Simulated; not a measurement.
# P6Sr6, PBE: a self-consistent calculation at fixed positions

Program: an electronic-structure code (development build), plane waves with its own PAW datasets. The cell matches entry 1537449 of the Crystallography Open Database, at 1.004 times its volume per atom.

## Input

Lengths are in Å, energies in eV and positions fractional. Keys for the starting density, mixing and convergence are left out.

```yaml
crystal:
  lattice:
    - [4.025927, 6.973106, 0.0]
    - [-4.025927, 6.973106, 0.0]
    - [0.0, 0.0, 6.039892]
  atoms:
    - { symbol: P, position: [0.3333, 0.3334, 0.191] }
    - { symbol: P, position: [0.3334, 0.3333, 0.809] }
    - { symbol: P, position: [0.6667, 0.6666, 0.191] }
    - { symbol: P, position: [0.6667, 0.6667, 0.809] }
    - { symbol: P, position: [0.0, 0.0, 0.309] }
    - { symbol: P, position: [0.0, 0.0, 0.691] }
    - { symbol: Sr, position: [0.3, 0.7, 0.0] }
    - { symbol: Sr, position: [0.7, 0.0, 0.0] }
    - { symbol: Sr, position: [0.0, 0.3, 0.0] }
    - { symbol: Sr, position: [0.636, 0.364, 0.5] }
    - { symbol: Sr, position: [0.364, 0.0, 0.5] }
    - { symbol: Sr, position: [0.0, 0.636, 0.5] }
kpoints:
  mp_grid: { grid: [3, 3, 3], shift: [0.0, 0.0, 0.5] }
magnetization:
  spin_polarized: false
scf:
  occupations: { method: gaussian, width: 0.2224 }
  lower_state_search: "off"
hamiltonian:
  pseudopotentials: { kind: paw }
  xc: pbe
basis:
  ecutwfc: 420
```

## Result

- Free energy: -25812.2267 eV per cell, -2151.0189 eV per atom (its zero depends on the PAW datasets)
- Energy extrapolated to zero smearing: -25812.2259 eV per cell
- Valence electrons: 90
- k-points at the start of the run: 10
- Spin: not polarised

Electrons near each atom are the smooth valence density's integral over a sphere (radii in Å: P 1.39, Sr 1.40). The spheres may overlap, only waves up to 11 Å⁻¹ are summed, and the values aren't ionic charges.

| Atom | Electrons |
|---|---|
| P 1 | 4.53 |
| P 2 | 4.53 |
| P 3 | 4.53 |
| P 4 | 4.53 |
| P 5 | 4.54 |
| P 6 | 4.54 |
| Sr 7 | 8.10 |
| Sr 8 | 8.10 |
| Sr 9 | 8.10 |
| Sr 10 | 8.04 |
| Sr 11 | 8.04 |
| Sr 12 | 8.04 |

Long-wave Fourier components of the smooth valence density, as its integral over the cell times exp(-iG·r), in electrons:

| h k l | d, Å | Re | Im |
|---|---|---|---|
| 0 1 0 | 6.973 | 0.56 | 0.00 |
| 1 0 0 | 6.973 | 0.56 | 0.00 |
| 1 1 0 | 6.973 | 0.56 | 0.00 |
| 0 0 1 | 6.040 | 3.01 | 0.00 |
| 0 1 1 | 4.565 | -0.15 | 0.00 |
| 0 1 -1 | 4.565 | -0.15 | 0.00 |
| 1 0 1 | 4.565 | -0.15 | 0.00 |
| 1 0 -1 | 4.565 | -0.15 | 0.00 |
| 1 1 1 | 4.565 | -0.15 | 0.00 |
| 1 1 -1 | 4.565 | -0.15 | 0.00 |
| 1 -1 0 | 4.026 | -0.08 | -0.01 |
| 1 2 0 | 4.026 | -0.08 | -0.01 |
| 2 1 0 | 4.026 | -0.08 | 0.01 |
| 0 2 0 | 3.487 | 0.57 | 0.00 |

This state isn't known to be the ground state.
